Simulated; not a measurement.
# Rh2LaGe2, PBE: a self-consistent calculation at fixed positions

Program: an electronic-structure code (development build), plane waves with its own PAW datasets. The cell is a known structure type with other elements put in, then strained and with its atoms displaced. It was generated, and needn't be a real material.

## Input

Lengths are in Å, energies in eV and positions fractional. Keys for the starting density, mixing and convergence are left out.

```yaml
crystal:
  lattice:
    - [-0.002694, 4.26863, -0.059205]
    - [4.293639, -0.002694, 0.022643]
    - [2.117127, 2.207082, -5.286433]
  atoms:
    - { symbol: Rh, position: [0.722665, 0.267431, 0.46829] }
    - { symbol: Rh, position: [0.18182, 0.707632, 0.562734] }
    - { symbol: La, position: [0.041948, 0.008938, 0.971327] }
    - { symbol: Ge, position: [0.408425, 0.347811, 0.202265] }
    - { symbol: Ge, position: [0.672906, 0.634063, 0.71867] }
kpoints:
  mp_grid: { grid: [5, 5, 4], shift: [0.5, 0.0, 0.0] }
magnetization:
  spin_polarized: false
scf:
  occupations: { method: cold, width: 0.1202 }
  lower_state_search: "off"
hamiltonian:
  pseudopotentials: { kind: paw }
  xc: pbe
basis:
  ecutwfc: 420
```

## Result

- Free energy: -27647.9713 eV per cell, -5529.5943 eV per atom (its zero depends on the PAW datasets)
- Energy extrapolated to zero smearing: -27647.9700 eV per cell
- Valence electrons: 73
- k-points at the start of the run: 51
- Spin: not polarised

Electrons near each atom are the smooth valence density's integral over a sphere (radii in Å: Rh 1.40, La 1.40, Ge 1.40). The spheres may overlap, only waves up to 11 Å⁻¹ are summed, and the values aren't ionic charges.

| Atom | Electrons |
|---|---|
| Rh 1 | 16.29 |
| Rh 2 | 16.66 |
| La 3 | 8.22 |
| Ge 4 | 13.09 |
| Ge 5 | 13.97 |

Long-wave Fourier components of the smooth valence density, as its integral over the cell times exp(-iG·r), in electrons:

| h k l | d, Å | Re | Im |
|---|---|---|---|
| 0 0 1 | 5.266 | -18.9 | 4.39 |
| 1 0 1 | 3.994 | -6.94 | 0.52 |
| 0 1 0 | 3.991 | -12.7 | -1.52 |
| 0 1 1 | 3.961 | -14.2 | -4.65 |
| 1 0 0 | 3.917 | -5.54 | 3.17 |
| 1 -1 0 | 3.028 | 1.32 | -11.6 |
| 1 1 1 | 3.025 | 2.17 | -5.66 |
| 1 0 2 | 2.749 | 5.08 | 1.98 |
| 0 1 -1 | 2.732 | 25.8 | -1.79 |
| 0 1 2 | 2.704 | 19.1 | 5.18 |
| 1 0 -1 | 2.675 | 6.55 | -10.7 |
| 1 -1 1 | 2.657 | 20.6 | 2.20 |
| 1 1 2 | 2.637 | 25.5 | 4.88 |
| 0 0 2 | 2.633 | 2.51 | -10.5 |

This state isn't known to be the ground state.
